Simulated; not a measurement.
# Rh6BTbTm, a composed functional: a self-consistent calculation at fixed positions

Program: an electronic-structure code (development build), plane waves with its own PAW datasets. The cell is a stack of two films. It was generated, and needn't be a real material.

## Input

Lengths are in Å, energies in eV and positions fractional. Keys for the starting density, mixing and convergence are left out.

```yaml
crystal:
  lattice:
    - [3.988724, 0.003446, 0.000577]
    - [-0.003446, -3.985536, -0.005262]
    - [0.001232, 0.011224, 8.51426]
  atoms:
    - { symbol: Rh, position: [0.394595, 0.989664, 0.138257] }
    - { symbol: Rh, position: [0.897146, 0.979886, 0.394422] }
    - { symbol: Rh, position: [0.907711, 0.491803, 0.132123] }
    - { symbol: B, position: [0.879876, 0.998057, 0.125556] }
    - { symbol: Tb, position: [0.385845, 0.477826, 0.393533] }
    - { symbol: Rh, position: [0.22389, 0.253738, 0.677857] }
    - { symbol: Rh, position: [0.230895, 0.766249, 0.884436] }
    - { symbol: Rh, position: [0.752323, 0.280203, 0.902458] }
    - { symbol: Tm, position: [0.746534, 0.77804, 0.68573] }
kpoints:
  mp_grid: { grid: [5, 5, 2], shift: [0.5, 0.0, 0.5] }
magnetization:
  spin_polarized: false
scf:
  occupations: { method: fermi_dirac, width: 0.0194 }
  lower_state_search: "off"
hamiltonian:
  pseudopotentials: { kind: paw }
  xc: { exchange: { pbe: 0.22, slater: 0.78 }, correlation: lda }
basis:
  ecutwfc: 420
```

## Result

- Free energy: -60595.8143 eV per cell, -6732.8683 eV per atom (its zero depends on the PAW datasets)
- Energy extrapolated to zero smearing: -60595.7721 eV per cell
- Valence electrons: 147
- k-points at the start of the run: 25
- Spin: not polarised

Electrons near each atom are the smooth valence density's integral over a sphere (radii in Å: Rh 1.40, B 1.15, Tb 1.40, Tm 1.40). The spheres may overlap, only waves up to 11 Å⁻¹ are summed, and the values aren't ionic charges.

| Atom | Electrons |
|---|---|
| Rh 1 | 16.76 |
| Rh 2 | 16.38 |
| Rh 3 | 16.92 |
| B 4 | 3.61 |
| Tb 5 | 17.16 |
| Rh 6 | 16.41 |
| Rh 7 | 16.53 |
| Rh 8 | 16.66 |
| Tm 9 | 21.41 |

Long-wave Fourier components of the smooth valence density, as its integral over the cell times exp(-iG·r), in electrons:

| h k l | d, Å | Re | Im |
|---|---|---|---|
| 0 0 1 | 8.514 | 6.06 | 7.44 |
| 0 0 2 | 4.257 | -11.9 | 0.45 |
| 1 0 0 | 3.989 | 5.26 | 4.48 |
| 0 1 0 | 3.986 | 2.66 | 4.98 |
| 0 1 -1 | 3.613 | 5.46 | -2.91 |
| 1 0 1 | 3.612 | -2.77 | 2.54 |
| 1 0 -1 | 3.612 | 7.04 | -0.74 |
| 0 1 1 | 3.606 | -6.45 | -0.57 |
| 0 1 -2 | 2.913 | -5.63 | -1.87 |
| 1 0 2 | 2.911 | 4.97 | -3.17 |
| 1 0 -2 | 2.910 | -4.96 | -0.26 |
| 0 1 2 | 2.906 | -0.66 | -11.1 |
| 0 0 3 | 2.838 | 6.77 | -21.0 |
| 1 -1 0 | 2.822 | 6.95 | 2.06 |

This state isn't known to be the ground state.
